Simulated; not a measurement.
# Pd12Hf4, r2SCAN: a self-consistent calculation at fixed positions

Program: an electronic-structure code (development build), plane waves with its own PAW datasets. The cell is disordered. It was generated, and needn't be a real material.

## Input

Lengths are in Å, energies in eV and positions fractional. Keys for the starting density, mixing and convergence are left out.

```yaml
crystal:
  lattice:
    - [5.886088, 0.411703, -0.207453]
    - [0.221455, 6.611491, -0.332703]
    - [-0.740067, -0.354963, 7.13367]
  atoms:
    - { symbol: Pd, position: [0.597995, 0.810824, 0.935537] }
    - { symbol: Pd, position: [0.570966, 0.736871, 0.49492] }
    - { symbol: Pd, position: [0.949626, 0.158485, 0.626024] }
    - { symbol: Pd, position: [0.15846, 0.860421, 0.471603] }
    - { symbol: Pd, position: [0.683125, 0.371428, 0.419] }
    - { symbol: Pd, position: [0.057054, 0.968502, 0.000307] }
    - { symbol: Pd, position: [0.704055, 0.433703, 0.787312] }
    - { symbol: Pd, position: [0.511179, 0.060473, 0.692365] }
    - { symbol: Pd, position: [0.303002, 0.341793, 0.518534] }
    - { symbol: Pd, position: [0.674128, 0.180286, 0.017041] }
    - { symbol: Pd, position: [0.237833, 0.255726, 0.89524] }
    - { symbol: Pd, position: [0.016168, 0.252316, 0.247835] }
    - { symbol: Hf, position: [0.381154, 0.550892, 0.159042] }
    - { symbol: Hf, position: [0.859369, 0.647985, 0.231785] }
    - { symbol: Hf, position: [0.204422, 0.645924, 0.77738] }
    - { symbol: Hf, position: [0.433603, 0.03698, 0.261903] }
kpoints:
  mp_grid: { grid: [3, 3, 3], shift: [0.5, 0.0, 0.5] }
magnetization:
  spin_polarized: false
scf:
  occupations: { method: fermi_dirac }
  lower_state_search: "off"
hamiltonian:
  pseudopotentials: { kind: paw }
  xc: r2scan
basis:
  ecutwfc: 500
```

## Result

- Free energy: -146762.3851 eV per cell, -9172.6491 eV per atom (its zero depends on the PAW datasets)
- Energy extrapolated to zero smearing: -146762.2221 eV per cell
- Valence electrons: 320
- k-points at the start of the run: 14
- Spin: not polarised

Electrons near each atom are the smooth valence density's integral over a sphere (radii in Å: Pd 1.40, Hf 1.40). The spheres may overlap, only waves up to 11 Å⁻¹ are summed, and the values aren't ionic charges.

| Atom | Electrons |
|---|---|
| Pd 1 | 17.56 |
| Pd 2 | 17.65 |
| Pd 3 | 17.53 |
| Pd 4 | 17.55 |
| Pd 5 | 17.80 |
| Pd 6 | 17.53 |
| Pd 7 | 17.41 |
| Pd 8 | 17.69 |
| Pd 9 | 17.64 |
| Pd 10 | 17.71 |
| Pd 11 | 17.60 |
| Pd 12 | 17.71 |
| Hf 13 | 23.98 |
| Hf 14 | 23.94 |
| Hf 15 | 23.86 |
| Hf 16 | 23.96 |

Long-wave Fourier components of the smooth valence density, as the integral over the cell of the density times exp(-iG·r), in electrons:

| h k l | d, Å | Re | Im |
|---|---|---|---|
| 0 0 1 | 7.080 | 2.10 | -12.0 |
| 0 1 0 | 6.561 | -1.60 | -12.6 |
| 1 0 0 | 5.821 | -27.8 | -14.5 |
| 0 1 -1 | 5.042 | -2.77 | -1.32 |
| 1 0 -1 | 4.819 | -7.03 | 2.36 |
| 0 1 1 | 4.612 | 11.4 | 9.66 |
| 1 1 0 | 4.567 | 6.52 | -13.9 |
| 1 0 1 | 4.231 | 11.5 | 3.27 |
| 1 -1 0 | 4.169 | -4.45 | -1.16 |
| 1 1 -1 | 4.165 | 13.7 | -0.54 |
| 1 -1 -1 | 3.653 | 22.0 | 24.7 |
| 1 1 1 | 3.577 | -14.8 | 35.1 |
| 0 0 2 | 3.540 | -14.9 | 4.20 |
| 1 -1 1 | 3.535 | -10.9 | 0.65 |

This state isn't known to be the ground state.
